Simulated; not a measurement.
# SbHoNi, PBEsol: a self-consistent calculation at fixed positions

Program: an electronic-structure code (development build), plane waves with its own PAW datasets. The cell is a known structure type with other elements put in, at an estimated volume. It was generated, and needn't be a real material.

## Input

Lengths are in Å, energies in eV and positions fractional. Keys for the starting density, mixing and convergence are left out.

```yaml
crystal:
  lattice:
    - [0.0, 3.179913, 3.179913]
    - [3.179913, 0.0, 3.179913]
    - [3.179913, 3.179913, 0.0]
  atoms:
    - { symbol: Sb, position: [0.0, 0.0, 0.0] }
    - { symbol: Ho, position: [0.5, 0.5, 0.5] }
    - { symbol: Ni, position: [0.25, 0.25, 0.25] }
kpoints:
  mp_grid: { grid: [5, 5, 5], shift: [0.0, 0.0, 0.0] }
magnetization:
  spin_polarized: false
scf:
  occupations: { method: cold, width: 0.1471 }
  lower_state_search: "off"
hamiltonian:
  pseudopotentials: { kind: paw }
  xc: pbesol
basis:
  ecutwfc: 420
```

## Result

- Free energy: -23420.6394 eV per cell, -7806.8798 eV per atom (its zero depends on the PAW datasets)
- Energy extrapolated to zero smearing: -23420.6126 eV per cell
- Valence electrons: 54
- k-points at the start of the run: 10
- Spin: not polarised

Electrons near each atom are the smooth valence density's integral over a sphere (radii in Å: Sb 1.40, Ho 1.40, Ni 1.38). The spheres may overlap, only waves up to 11 Å⁻¹ are summed, and the values aren't ionic charges.

| Atom | Electrons |
|---|---|
| Sb 1 | 13.24 |
| Ho 2 | 19.07 |
| Ni 3 | 17.72 |

Long-wave Fourier components of the smooth valence density, as its integral over the cell times exp(-iG·r), in electrons:

| h k l | d, Å | Re | Im |
|---|---|---|---|
| 0 0 1 | 3.672 | -5.00 | -14.9 |
| 0 1 0 | 3.672 | -5.00 | -14.9 |
| 1 0 0 | 3.672 | -5.00 | -14.9 |
| 1 1 1 | 3.672 | -5.00 | 14.9 |
| 0 1 1 | 3.180 | 9.39 | 0.00 |
| 1 0 1 | 3.180 | 9.39 | 0.00 |
| 1 1 0 | 3.180 | 9.39 | 0.00 |
| 0 1 -1 | 2.248 | 28.8 | 0.00 |
| 1 0 -1 | 2.248 | 28.8 | 0.00 |
| 1 1 2 | 2.248 | 28.8 | 0.00 |
| 1 2 1 | 2.248 | 28.8 | 0.00 |
| 1 -1 0 | 2.248 | 28.8 | 0.00 |
| 2 1 1 | 2.248 | 28.8 | 0.00 |
| 0 1 2 | 1.918 | -3.40 | 10.0 |

This state isn't known to be the ground state.
